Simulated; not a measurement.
# Rh4Lu4Si4, r2SCAN: a self-consistent calculation at fixed positions

Program: an electronic-structure code (development build), plane waves with its own PAW datasets. The cell is strained, with displaced atoms. It was generated, and needn't be a real material.

## Input

Lengths are in Å, energies in eV and positions fractional. Keys for the starting density, mixing and convergence are left out.

```yaml
crystal:
  lattice:
    - [6.504738, 0.037574, 0.085948]
    - [0.023282, 4.038952, -0.061539]
    - [0.094606, -0.109318, 7.254513]
  atoms:
    - { symbol: Rh, position: [0.189121, 0.263095, 0.539863] }
    - { symbol: Rh, position: [0.300082, 0.812306, 0.109135] }
    - { symbol: Rh, position: [0.621466, 0.305831, 0.931866] }
    - { symbol: Rh, position: [0.818182, 0.777279, 0.449249] }
    - { symbol: Lu, position: [0.520409, 0.284139, 0.323294] }
    - { symbol: Lu, position: [0.024344, 0.764186, 0.770045] }
    - { symbol: Lu, position: [0.00077, 0.266433, 0.1558] }
    - { symbol: Lu, position: [0.475859, 0.79286, 0.659763] }
    - { symbol: Si, position: [0.759874, 0.309244, 0.608662] }
    - { symbol: Si, position: [0.675215, 0.758845, 0.068709] }
    - { symbol: Si, position: [0.238881, 0.184279, 0.901681] }
    - { symbol: Si, position: [0.193679, 0.737444, 0.41728] }
kpoints:
  mp_grid: { grid: [3, 5, 3], shift: [0.5, 0.0, 0.5] }
magnetization:
  spin_polarized: false
scf:
  occupations: { method: fermi_dirac, width: 0.1289 }
  lower_state_search: "off"
hamiltonian:
  pseudopotentials: { kind: paw }
  xc: r2scan
basis:
  ecutwfc: 500
```

## Result

- Free energy: -87199.7546 eV per cell, -7266.6462 eV per atom (its zero depends on the PAW datasets)
- Energy extrapolated to zero smearing: -87199.5969 eV per cell
- Valence electrons: 184
- k-points at the start of the run: 23
- Spin: not polarised

Electrons near each atom are the smooth valence density's integral over a sphere (radii in Å: Rh 1.40, Lu 1.40, Si 1.40). The spheres may overlap, only waves up to 11 Å⁻¹ are summed, and the values aren't ionic charges.

| Atom | Electrons |
|---|---|
| Rh 1 | 16.90 |
| Rh 2 | 16.72 |
| Rh 3 | 16.71 |
| Rh 4 | 16.71 |
| Lu 5 | 23.20 |
| Lu 6 | 23.27 |
| Lu 7 | 23.15 |
| Lu 8 | 23.28 |
| Si 9 | 3.94 |
| Si 10 | 4.02 |
| Si 11 | 4.15 |
| Si 12 | 4.49 |

Long-wave Fourier components of the smooth valence density, as its integral over the cell times exp(-iG·r), in electrons:

| h k l | d, Å | Re | Im |
|---|---|---|---|
| 0 0 1 | 7.250 | -10.3 | -0.90 |
| 1 0 0 | 6.503 | -3.48 | -8.55 |
| 1 0 1 | 4.906 | 12.6 | 1.72 |
| 1 0 -1 | 4.778 | 7.43 | -3.51 |
| 0 1 0 | 4.037 | 2.46 | -0.33 |
| 0 0 2 | 3.625 | -10.9 | -16.3 |
| 0 1 -1 | 3.574 | 42.3 | -16.7 |
| 0 1 1 | 3.482 | -45.5 | -5.44 |
| 1 1 0 | 3.449 | 5.08 | -2.12 |
| 1 -1 0 | 3.412 | -3.56 | -11.8 |
| 2 0 0 | 3.251 | 40.5 | -11.0 |
| 1 0 2 | 3.203 | -31.1 | -6.86 |
| 1 -1 1 | 3.135 | -21.7 | -7.26 |
| 1 0 -2 | 3.131 | 22.3 | 15.6 |

This state isn't known to be the ground state.
